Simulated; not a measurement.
# Ni4Sr2Sb4, PBE: a self-consistent calculation at fixed positions

Program: an electronic-structure code (development build), plane waves with its own PAW datasets. The cell is strained, with displaced atoms. It was generated, and needn't be a real material.

## Input

Lengths are in Å, energies in eV and positions fractional. Keys for the starting density, mixing and convergence are left out.

```yaml
crystal:
  lattice:
    - [-2.23186, 2.231423, 5.392486]
    - [4.464809, -0.00013, 0.000504]
    - [2.2316, 6.696015, -5.393316]
  atoms:
    - { symbol: Ni, position: [0.083833, 0.19029, 0.611848] }
    - { symbol: Ni, position: [0.645902, 0.310121, 0.093725] }
    - { symbol: Ni, position: [0.364222, 0.739267, 0.863035] }
    - { symbol: Ni, position: [0.903135, 0.733878, 0.387534] }
    - { symbol: Sr, position: [0.011675, 0.014666, 0.004292] }
    - { symbol: Sr, position: [0.517709, 0.981216, 0.489777] }
    - { symbol: Sb, position: [0.062331, 0.358255, 0.324348] }
    - { symbol: Sb, position: [0.612809, 0.419375, 0.850084] }
    - { symbol: Sb, position: [0.431298, 0.608462, 0.203021] }
    - { symbol: Sb, position: [0.952547, 0.622192, 0.712599] }
kpoints:
  mp_grid: { grid: [3, 4, 3], shift: [0.5, 0.0, 0.0] }
magnetization:
  spin_polarized: false
scf:
  occupations: { method: fermi_dirac }
  lower_state_search: "off"
hamiltonian:
  pseudopotentials: { kind: paw }
  xc: pbe
basis:
  ecutwfc: 420
```

## Result

- Free energy: -56387.0258 eV per cell, -5638.7026 eV per atom (its zero depends on the PAW datasets)
- Energy extrapolated to zero smearing: -56386.9260 eV per cell
- Valence electrons: 152
- k-points at the start of the run: 19
- Spin: not polarised

Electrons near each atom are the smooth valence density's integral over a sphere (radii in Å: Ni 1.38, Sr 1.40, Sb 1.40). The spheres may overlap, only waves up to 11 Å⁻¹ are summed, and the values aren't ionic charges.

| Atom | Electrons |
|---|---|
| Ni 1 | 17.59 |
| Ni 2 | 17.96 |
| Ni 3 | 17.57 |
| Ni 4 | 17.53 |
| Sr 5 | 8.10 |
| Sr 6 | 8.06 |
| Sb 7 | 13.40 |
| Sb 8 | 13.67 |
| Sb 9 | 13.24 |
| Sb 10 | 13.42 |

Long-wave Fourier components of the smooth valence density, as the integral over the cell of the density times exp(-iG·r), in electrons:

| h k l | d, Å | Re | Im |
|---|---|---|---|
| 0 0 1 | 8.249 | 2.05 | 1.71 |
| 1 0 0 | 5.599 | 9.63 | 3.92 |
| 1 0 -1 | 5.393 | -47.1 | 2.54 |
| 0 1 0 | 4.126 | -23.2 | 2.91 |
| 1 -1 -1 | 4.125 | -16.1 | -3.33 |
| 0 0 2 | 4.125 | -7.83 | 9.71 |
| 1 0 1 | 4.124 | -27.4 | 6.83 |
| 0 1 1 | 3.926 | -15.9 | 2.34 |
| 1 -1 0 | 3.926 | 1.15 | -4.20 |
| 1 0 -2 | 3.885 | -4.08 | 9.97 |
| 0 1 -1 | 3.491 | -6.94 | -7.94 |
| 1 -1 -2 | 3.491 | 1.26 | -0.22 |
| 1 -1 1 | 3.157 | -7.90 | -10.7 |
| 0 1 2 | 3.157 | -9.98 | -19.6 |

This state isn't known to be the ground state. Spin polarisation was switched off, and a magnetic state may lie much lower.
